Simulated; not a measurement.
# Fe2Al4O7, PBE: a self-consistent calculation at fixed positions

Program: an electronic-structure code (development build), plane waves with its own PAW datasets. The cell is a crystal's, with a point defect. It was generated, and needn't be a real material.

## Input

Lengths are in Å, energies in eV and positions fractional. Keys for the starting density, mixing and convergence are left out.

```yaml
crystal:
  lattice:
    - [-0.008368, 4.164626, 4.229242]
    - [4.167779, 0.003812, 4.217062]
    - [4.195031, 4.179698, -0.02344]
  atoms:
    - { symbol: Fe, position: [0.070551, 0.131076, 0.110317] }
    - { symbol: Fe, position: [0.867778, 0.854055, 0.857986] }
    - { symbol: Al, position: [0.536196, 0.465383, 0.524483] }
    - { symbol: Al, position: [0.020119, 0.463549, 0.536562] }
    - { symbol: Al, position: [0.553523, 0.477095, 0.988151] }
    - { symbol: Al, position: [0.524523, 0.965413, 0.488391] }
    - { symbol: O, position: [0.26793, 0.237876, 0.307035] }
    - { symbol: O, position: [0.238079, 0.304203, 0.66165] }
    - { symbol: O, position: [0.732665, 0.279136, 0.706471] }
    - { symbol: O, position: [0.694728, 0.271018, 0.242215] }
    - { symbol: O, position: [0.743911, 0.700081, 0.789423] }
    - { symbol: O, position: [0.25821, 0.687137, 0.331175] }
    - { symbol: O, position: [0.69245, 0.797468, 0.296366] }
kpoints:
  mp_grid: { grid: [4, 4, 4], shift: [0.5, 0.5, 0.5] }
magnetization:
  spin_polarized: false
scf:
  occupations: { method: fermi_dirac }
  lower_state_search: "off"
hamiltonian:
  pseudopotentials: { kind: paw }
  xc: pbe
basis:
  ecutwfc: 420
```

## Result

- Free energy: -15080.1908 eV per cell, -1160.0147 eV per atom (its zero depends on the PAW datasets)
- Energy extrapolated to zero smearing: -15079.9332 eV per cell
- Valence electrons: 86
- k-points at the start of the run: 32
- Spin: not polarised

Electrons near each atom are the smooth valence density's integral over a sphere (radii in Å: Fe 1.40, Al 1.40, O 0.95). The spheres may overlap, only waves up to 11 Å⁻¹ are summed, and the values aren't ionic charges.

| Atom | Electrons |
|---|---|
| Fe 1 | 15.55 |
| Fe 2 | 16.01 |
| Al 3 | 3.76 |
| Al 4 | 4.79 |
| Al 5 | 3.62 |
| Al 6 | 4.24 |
| O 7 | 5.72 |
| O 8 | 5.94 |
| O 9 | 5.88 |
| O 10 | 5.90 |
| O 11 | 5.90 |
| O 12 | 5.67 |
| O 13 | 5.85 |

Long-wave Fourier components of the smooth valence density, as its integral over the cell times exp(-iG·r), in electrons:

| h k l | d, Å | Re | Im |
|---|---|---|---|
| 0 0 1 | 4.871 | 7.48 | -2.97 |
| 1 0 0 | 4.848 | 13.9 | 9.52 |
| 1 1 1 | 4.835 | -9.45 | -11.4 |
| 0 1 0 | 4.829 | 9.56 | -5.51 |
| 1 1 0 | 4.235 | -3.59 | 1.88 |
| 0 1 1 | 4.185 | 2.05 | -1.30 |
| 1 0 1 | 4.170 | -1.09 | 11.1 |
| 1 0 -1 | 2.990 | 27.6 | 3.78 |
| 0 1 -1 | 2.975 | 20.7 | 4.68 |
| 2 1 1 | 2.967 | -24.4 | -13.1 |
| 1 2 1 | 2.964 | -16.7 | -4.93 |
| 1 1 2 | 2.961 | -17.7 | -13.0 |
| 1 -1 0 | 2.947 | 25.7 | 4.38 |
| 1 1 -1 | 2.556 | 14.1 | 3.40 |

This state isn't known to be the ground state.
